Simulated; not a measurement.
# O4F4Si4, r2SCAN: a self-consistent calculation at fixed positions

Program: an electronic-structure code (development build), plane waves with its own PAW datasets. The cell is a known structure type with other elements put in, then strained and with its atoms displaced. It was generated, and needn't be a real material.

## Input

Lengths are in Å, energies in eV and positions fractional. Keys for the starting density, mixing and convergence are left out.

```yaml
crystal:
  lattice:
    - [8.36701, -0.062489, -0.075232]
    - [-0.028868, 3.721883, 0.022187]
    - [-0.046489, 0.029678, 5.081003]
  atoms:
    - { symbol: O, position: [0.051246, 0.735407, 0.08501] }
    - { symbol: O, position: [0.449983, 0.233046, 0.597828] }
    - { symbol: O, position: [0.537549, 0.748975, 0.400097] }
    - { symbol: O, position: [0.940255, 0.241624, 0.928024] }
    - { symbol: F, position: [0.265581, 0.22772, 0.050347] }
    - { symbol: F, position: [0.236653, 0.746097, 0.559702] }
    - { symbol: F, position: [0.782735, 0.267616, 0.453364] }
    - { symbol: F, position: [0.739324, 0.731936, 0.964223] }
    - { symbol: Si, position: [0.071064, 0.250459, 0.217984] }
    - { symbol: Si, position: [0.425348, 0.733053, 0.704866] }
    - { symbol: Si, position: [0.55896, 0.24895, 0.269642] }
    - { symbol: Si, position: [0.916421, 0.725053, 0.773815] }
kpoints:
  mp_grid: { grid: [2, 5, 4], shift: [0.0, 0.5, 0.5] }
magnetization:
  spin_polarized: false
scf:
  occupations: { method: gaussian, width: 0.1089 }
  lower_state_search: "off"
hamiltonian:
  pseudopotentials: { kind: paw }
  xc: r2scan
basis:
  ecutwfc: 500
```

## Result

- Free energy: -8067.1385 eV per cell, -672.2615 eV per atom (its zero depends on the PAW datasets)
- Energy extrapolated to zero smearing: -8067.1277 eV per cell
- Valence electrons: 68
- k-points at the start of the run: 20
- Spin: not polarised

Electrons near each atom are the smooth valence density's integral over a sphere (radii in Å: O 0.95, F 0.96, Si 1.40). The spheres may overlap, only waves up to 11 Å⁻¹ are summed, and the values aren't ionic charges.

| Atom | Electrons |
|---|---|
| O 1 | 5.71 |
| O 2 | 5.74 |
| O 3 | 5.76 |
| O 4 | 5.74 |
| F 5 | 6.71 |
| F 6 | 6.76 |
| F 7 | 6.65 |
| F 8 | 6.74 |
| Si 9 | 3.80 |
| Si 10 | 4.21 |
| Si 11 | 3.32 |
| Si 12 | 3.68 |

Long-wave Fourier components of the smooth valence density, as its integral over the cell times exp(-iG·r), in electrons:

| h k l | d, Å | Re | Im |
|---|---|---|---|
| 1 0 0 | 8.365 | 0.42 | -0.27 |
| 0 0 1 | 5.080 | 0.92 | -0.60 |
| 1 0 -1 | 4.377 | 15.0 | 1.14 |
| 1 0 1 | 4.308 | 15.9 | 0.60 |
| 2 0 0 | 4.183 | -2.86 | 3.32 |
| 0 1 0 | 3.721 | -0.72 | 0.00 |
| 1 -1 0 | 3.419 | -1.37 | -1.39 |
| 1 1 0 | 3.381 | -0.33 | -2.44 |
| 2 0 -1 | 3.258 | 6.40 | -0.26 |
| 2 0 1 | 3.201 | -7.84 | -2.30 |
| 0 1 1 | 3.019 | 0.07 | -0.02 |
| 0 1 -1 | 2.986 | 0.41 | -0.32 |
| 1 -1 -1 | 2.861 | 15.0 | -0.73 |
| 1 1 1 | 2.819 | -16.7 | 1.05 |

This state isn't known to be the ground state.
